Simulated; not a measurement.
# Au2FePbS4, LDA with spin-orbit coupling: a self-consistent calculation at fixed positions

Program: an electronic-structure code (development build), plane waves with its own PAW datasets. The cell is a known structure type with other elements put in, at an estimated volume. It was generated, and needn't be a real material.

## Input

Lengths are in Å, energies in eV and positions fractional. Keys for the starting density, mixing and convergence are left out.

```yaml
crystal:
  lattice:
    - [0.0, 5.5779186, 0.0]
    - [5.5779186, 0.0, 0.0]
    - [2.78895881, 2.78895881, -5.48938032]
  atoms:
    - { symbol: Au, position: [0.75, 0.25, 0.5] }
    - { symbol: Au, position: [0.25, 0.75, 0.5] }
    - { symbol: Fe, position: [0.0, 0.0, 0.0], spin: 4, spin_axis: [0.4126, 0.4126, -0.81211] }
    - { symbol: Pb, position: [0.5, 0.5, 0.0] }
    - { symbol: S, position: [0.62593, 0.62593, 0.25976] }
    - { symbol: S, position: [0.37407, 0.88569, 0.74024] }
    - { symbol: S, position: [0.11431, 0.11431, 0.25976] }
    - { symbol: S, position: [0.88569, 0.37407, 0.74024] }
kpoints:
  mp_grid: { grid: [4, 4, 4], shift: [0.0, 0.0, 0.0] }
magnetization:
  noncollinear: true
  spin_orbit: true
scf:
  occupations: { method: cold, width: 0.0937 }
hamiltonian:
  pseudopotentials: { kind: paw_fr }
  xc: lda
basis:
  ecutwfc: 420
```

## Result

- Free energy: -45338.7727 eV per cell, -5667.3466 eV per atom (its zero depends on the PAW datasets)
- Energy extrapolated to zero smearing: -45338.7712 eV per cell
- Valence electrons: 92
- k-points at the start of the run: 36
- Spin: spinor wavefunctions
- Total spin moment of the cell: about (2.6, 2.6, 0.0) μB

Electrons near each atom are the smooth valence density's integral over a sphere (radii in Å: Au 1.40, Fe 1.40, Pb 1.40, S 1.32). The spheres may overlap, only waves up to 11 Å⁻¹ are summed, and the values aren't ionic charges. The spin moments are the program's own, under a smooth weight round each atom that overlaps its neighbours', so an atom can show some of a neighbour's spin and they needn't add up to the total.

| Atom | Electrons | Spin moment (x, y, z), μB |
|---|---|---|
| Au 1 | 18.08 | 0.04, 0.04, 0.00 |
| Au 2 | 18.08 | 0.04, 0.04, 0.00 |
| Fe 3 | 15.34 | 2.09, 2.09, -0.01 |
| Pb 4 | 12.27 | 0.00, 0.00, 0.00 |
| S 5 | 5.50 | 0.05, 0.05, 0.00 |
| S 6 | 5.50 | 0.05, 0.05, 0.00 |
| S 7 | 5.50 | 0.05, 0.05, 0.00 |
| S 8 | 5.50 | 0.05, 0.05, 0.00 |

Long-wave Fourier components of the smooth valence density, as its integral over the cell times exp(-iG·r), in electrons:

| h k l | d, Å | Re | Im |
|---|---|---|---|
| 0 0 1 | 5.489 | -8.19 | 0.00 |
| 0 1 0 | 4.973 | 3.59 | 0.00 |
| 1 0 0 | 4.973 | 3.59 | 0.00 |
| 0 1 1 | 4.973 | 3.59 | 0.00 |
| 1 0 1 | 4.973 | 3.59 | 0.00 |
| 1 -1 0 | 3.944 | -6.04 | 0.00 |
| 1 1 1 | 3.944 | -6.04 | 0.00 |
| 1 1 0 | 3.203 | 44.4 | -11.4 |
| 1 -1 1 | 3.203 | 44.4 | -11.4 |
| 1 -1 -1 | 3.203 | 44.4 | 11.4 |
| 1 1 2 | 3.203 | 44.4 | 11.4 |
| 0 1 -1 | 3.060 | 3.59 | 0.00 |
| 1 0 -1 | 3.060 | 3.59 | 0.00 |
| 0 1 2 | 3.060 | 3.59 | 0.00 |

This state isn't known to be the ground state.
